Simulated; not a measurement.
# Hg2Tb2, PBE: a self-consistent calculation at fixed positions

Program: an electronic-structure code (development build), plane waves with its own PAW datasets. The cell is a known structure type with other elements put in, at an estimated volume. It was generated, and needn't be a real material.

## Input

Lengths are in Å, energies in eV and positions fractional. Keys for the starting density, mixing and convergence are left out.

```yaml
crystal:
  lattice:
    - [0.0, 4.4555005, 0.0]
    - [4.4555005, 0.0, 0.0]
    - [2.22775025, 2.22775025, -5.29894616]
  atoms:
    - { symbol: Hg, position: [0.11118, 0.11118, 0.77764] }
    - { symbol: Hg, position: [0.88882, 0.88882, 0.22236] }
    - { symbol: Tb, position: [0.34524, 0.34524, 0.30952] }
    - { symbol: Tb, position: [0.65476, 0.65476, 0.69048] }
kpoints:
  mp_grid: { grid: [5, 5, 4], shift: [0.0, 0.0, 0.0] }
magnetization:
  spin_polarized: true
scf:
  occupations: { method: fermi_dirac }
hamiltonian:
  pseudopotentials: { kind: paw }
  xc: pbe
basis:
  ecutwfc: 420
```

## Result

- Free energy: -47512.5868 eV per cell, -11878.1467 eV per atom (its zero depends on the PAW datasets)
- Energy extrapolated to zero smearing: -47512.3679 eV per cell
- Valence electrons: 78
- k-points at the start of the run: 51 (the crystal's symmetry wasn't imposed)
- Spin: collinear
- Total spin moment of the cell: about 11.8 μB

Electrons near each atom are the smooth valence density's integral over a sphere (radii in Å: Hg 1.40, Tb 1.40). The spheres may overlap, only waves up to 11 Å⁻¹ are summed, and the values aren't ionic charges. The spin moments are the program's own, from other spheres that don't overlap.

| Atom | Electrons | Spin moment, μB |
|---|---|---|
| Hg 1 | 19.04 | 0.00 |
| Hg 2 | 19.04 | 0.00 |
| Tb 3 | 16.92 | 5.70 |
| Tb 4 | 16.92 | 5.70 |

Long-wave Fourier components of the smooth valence density, as its integral over the cell times exp(-iG·r), in electrons:

| h k l | d, Å | Re | Im |
|---|---|---|---|
| 0 0 1 | 5.299 | -5.70 | 0.00 |
| 0 1 0 | 4.107 | 7.69 | 0.00 |
| 0 1 1 | 4.107 | 7.68 | 0.00 |
| 1 0 0 | 4.107 | 7.69 | 0.00 |
| 1 0 1 | 4.107 | 7.68 | 0.00 |
| 1 1 1 | 3.151 | 49.8 | 0.00 |
| 1 -1 0 | 3.151 | 49.8 | 0.00 |
| 0 1 2 | 2.768 | 9.39 | 0.00 |
| 0 1 -1 | 2.768 | 9.39 | 0.00 |
| 1 0 2 | 2.768 | 9.39 | 0.00 |
| 1 0 -1 | 2.768 | 9.39 | 0.00 |
| 1 1 0 | 2.708 | -3.98 | 0.00 |
| 1 1 2 | 2.708 | -3.98 | 0.00 |
| 1 -1 1 | 2.708 | -3.98 | 0.00 |

This state isn't known to be the ground state. An open f shell has many self-consistent states, and a run often ends in a higher one.
